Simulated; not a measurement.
# ZnAgF3, a composed functional with spin-orbit coupling: a self-consistent calculation at fixed positions

Program: an electronic-structure code (development build), plane waves with its own PAW datasets. The cell is strained, with displaced atoms. It was generated, and needn't be a real material.

## Input

Lengths are in Å, energies in eV and positions fractional. Keys for the starting density, mixing and convergence are left out.

```yaml
crystal:
  lattice:
    - [3.854088, -0.01943, 0.041012]
    - [-0.01943, 3.766385, 0.024373]
    - [0.041012, 0.024373, 3.855345]
  atoms:
    - { symbol: Zn, position: [0.409463, 0.548082, 0.495439] }
    - { symbol: Ag, position: [0.991914, 0.993382, 0.965083] }
    - { symbol: F, position: [0.543355, 0.513964, 0.033352] }
    - { symbol: F, position: [0.029557, 0.466276, 0.557575] }
    - { symbol: F, position: [0.504072, 0.959876, 0.573125] }
kpoints:
  mp_grid: { grid: [3, 3, 3], shift: [0, 0, 0] }
magnetization:
  noncollinear: true
  spin_orbit: true
scf:
  occupations: { method: methfessel_paxton, width: 0.169 }
hamiltonian:
  pseudopotentials: { kind: paw_fr }
  xc: { exchange: pbesol, correlation: pbesol, exx: { coeff: 0.181 } }
basis:
  ecutwfc: 420
```

## Result

The hybrid ran on the mesh above. Its free energy and density were then corrected to a 5×5×5 mesh, by adding the change that a PBEsol run showed between the two meshes.

- Free energy: -13229.6507 eV per cell, -2645.9301 eV per atom (its zero depends on the PAW datasets)
- Valence electrons: 52
- k-points at the start of the run: 14
- Spin: spinor wavefunctions, with every site's spin moment under 0.01 μB

Electrons near each atom are the smooth valence density's integral over a sphere (radii in Å: Zn 1.40, Ag 1.40, F 0.96). The spheres may overlap, only waves up to 11 Å⁻¹ are summed, and the values aren't ionic charges.

| Atom | Electrons |
|---|---|
| Zn 1 | 14.59 |
| Ag 2 | 17.82 |
| F 3 | 6.77 |
| F 4 | 6.99 |
| F 5 | 6.89 |

Long-wave Fourier components of the smooth valence density, as its integral over the cell times exp(-iG·r), in electrons:

| h k l | d, Å | Re | Im |
|---|---|---|---|
| 0 0 1 | 3.854 | -0.27 | 6.50 |
| 1 0 0 | 3.853 | 0.72 | -3.64 |
| 0 1 0 | 3.766 | -0.49 | 4.13 |
| 1 0 1 | 2.755 | 13.7 | 10.4 |
| 0 1 1 | 2.711 | 14.1 | 2.71 |
| 1 -1 0 | 2.707 | 12.2 | 8.69 |
| 1 0 -1 | 2.696 | 12.8 | 3.71 |
| 1 1 0 | 2.679 | 13.9 | 0.06 |
| 0 1 -1 | 2.676 | 14.3 | -5.83 |
| 1 1 1 | 2.225 | 14.8 | -3.99 |
| 1 -1 1 | 2.221 | 15.7 | -11.1 |
| 1 -1 -1 | 2.210 | 18.0 | -6.52 |
| 1 1 -1 | 2.176 | 14.4 | 0.93 |
| 0 0 2 | 1.927 | 22.3 | -3.36 |

This state isn't known to be the ground state.
